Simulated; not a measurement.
# Al6Be6Mg3H6Cr3, r2SCAN: a self-consistent calculation at fixed positions

Program: an electronic-structure code (development build), plane waves with its own PAW datasets. The cell is a stack of two films. It was generated, and needn't be a real material.

## Input

Lengths are in Å, energies in eV and positions fractional. Keys for the starting density, mixing and convergence are left out.

```yaml
crystal:
  lattice:
    - [3.082307, -0.030739, 0.075368]
    - [1.514533, 2.638242, 0.036233]
    - [0.672001, -0.014939, 28.790002]
  atoms:
    - { symbol: Al, position: [0.736595, 0.357262, 0.067851] }
    - { symbol: Al, position: [0.751107, 0.380592, 0.33158] }
    - { symbol: Al, position: [0.764919, 0.315411, 0.594284] }
    - { symbol: Al, position: [0.388538, 0.99616, 0.129927] }
    - { symbol: Al, position: [0.370949, 0.085256, 0.395633] }
    - { symbol: Al, position: [0.376529, 0.99365, 0.660335] }
    - { symbol: Be, position: [0.733248, 0.316219, 0.162082] }
    - { symbol: Be, position: [0.774077, 0.339018, 0.422931] }
    - { symbol: Be, position: [0.761386, 0.333233, 0.689097] }
    - { symbol: Be, position: [0.448219, 0.994994, 0.036237] }
    - { symbol: Be, position: [0.412496, 0.01345, 0.30138] }
    - { symbol: Be, position: [0.408775, 0.001842, 0.565022] }
    - { symbol: Mg, position: [0.03754, 0.664244, 0.223616] }
    - { symbol: Mg, position: [0.090845, 0.692813, 0.497758] }
    - { symbol: Mg, position: [0.069063, 0.687714, 0.753945] }
    - { symbol: H, position: [0.479494, 0.007198, 0.833651] }
    - { symbol: H, position: [0.8363, 0.322038, 0.8951] }
    - { symbol: H, position: [0.19833, 0.678376, 0.957116] }
    - { symbol: H, position: [0.15525, 0.663473, 0.868451] }
    - { symbol: H, position: [0.486062, 0.985844, 0.930504] }
    - { symbol: H, position: [0.784421, 0.327718, 0.988267] }
    - { symbol: Cr, position: [0.169706, 0.669447, 0.815813] }
    - { symbol: Cr, position: [0.49132, 0.002511, 0.879658] }
    - { symbol: Cr, position: [0.812442, 0.343737, 0.943534] }
kpoints:
  mp_grid: { grid: [7, 7, 1], shift: [0.0, 0.0, 0.5] }
magnetization:
  spin_polarized: false
scf:
  occupations: { method: gaussian, width: 0.2321 }
  lower_state_search: "off"
hamiltonian:
  pseudopotentials: { kind: paw }
  xc: r2scan
basis:
  ecutwfc: 500
```

## Result

- Free energy: -19794.4087 eV per cell, -824.7670 eV per atom (its zero depends on the PAW datasets)
- Energy extrapolated to zero smearing: -19794.2872 eV per cell
- Valence electrons: 108
- k-points at the start of the run: 25
- Spin: not polarised

Electrons near each atom are the smooth valence density's integral over a sphere (radii in Å: Al 1.40, Be 1.31, Mg 1.40, H 0.66, Cr 1.40). The spheres may overlap, only waves up to 11 Å⁻¹ are summed, and the values aren't ionic charges.

| Atom | Electrons |
|---|---|
| Al 1 | 2.90 |
| Al 2 | 2.85 |
| Al 3 | 2.83 |
| Al 4 | 2.86 |
| Al 5 | 2.91 |
| Al 6 | 2.86 |
| Be 7 | 2.56 |
| Be 8 | 2.56 |
| Be 9 | 2.61 |
| Be 10 | 2.26 |
| Be 11 | 2.43 |
| Be 12 | 2.57 |
| Mg 13 | 9.06 |
| Mg 14 | 9.01 |
| Mg 15 | 10.17 |
| H 16 | 0.96 |
| H 17 | 0.90 |
| H 18 | 0.71 |
| H 19 | 0.84 |
| H 20 | 0.87 |
| H 21 | 0.91 |
| Cr 22 | 14.27 |
| Cr 23 | 14.77 |
| Cr 24 | 14.67 |

Long-wave Fourier components of the smooth valence density, as its integral over the cell times exp(-iG·r), in electrons:

| h k l | d, Å | Re | Im |
|---|---|---|---|
| 0 0 1 | 28.765 | 20.5 | 24.2 |
| 0 0 2 | 14.383 | -4.09 | 27.0 |
| 0 0 3 | 9.588 | -22.5 | 14.7 |
| 0 0 4 | 7.191 | 3.74 | 5.45 |
| 0 0 5 | 5.753 | -3.08 | 1.59 |
| 0 0 6 | 4.794 | -2.93 | 0.06 |
| 0 0 7 | 4.109 | -18.1 | 2.97 |
| 0 0 8 | 3.596 | 2.75 | 7.57 |
| 0 0 9 | 3.196 | -5.30 | 2.01 |
| 0 0 10 | 2.877 | -0.36 | -5.99 |
| 1 0 0 | 2.687 | 15.2 | -7.04 |
| 1 0 1 | 2.686 | 0.19 | 6.25 |
| 1 0 -1 | 2.665 | -12.1 | 8.60 |
| 1 0 2 | 2.661 | -6.19 | 7.16 |

This state isn't known to be the ground state.
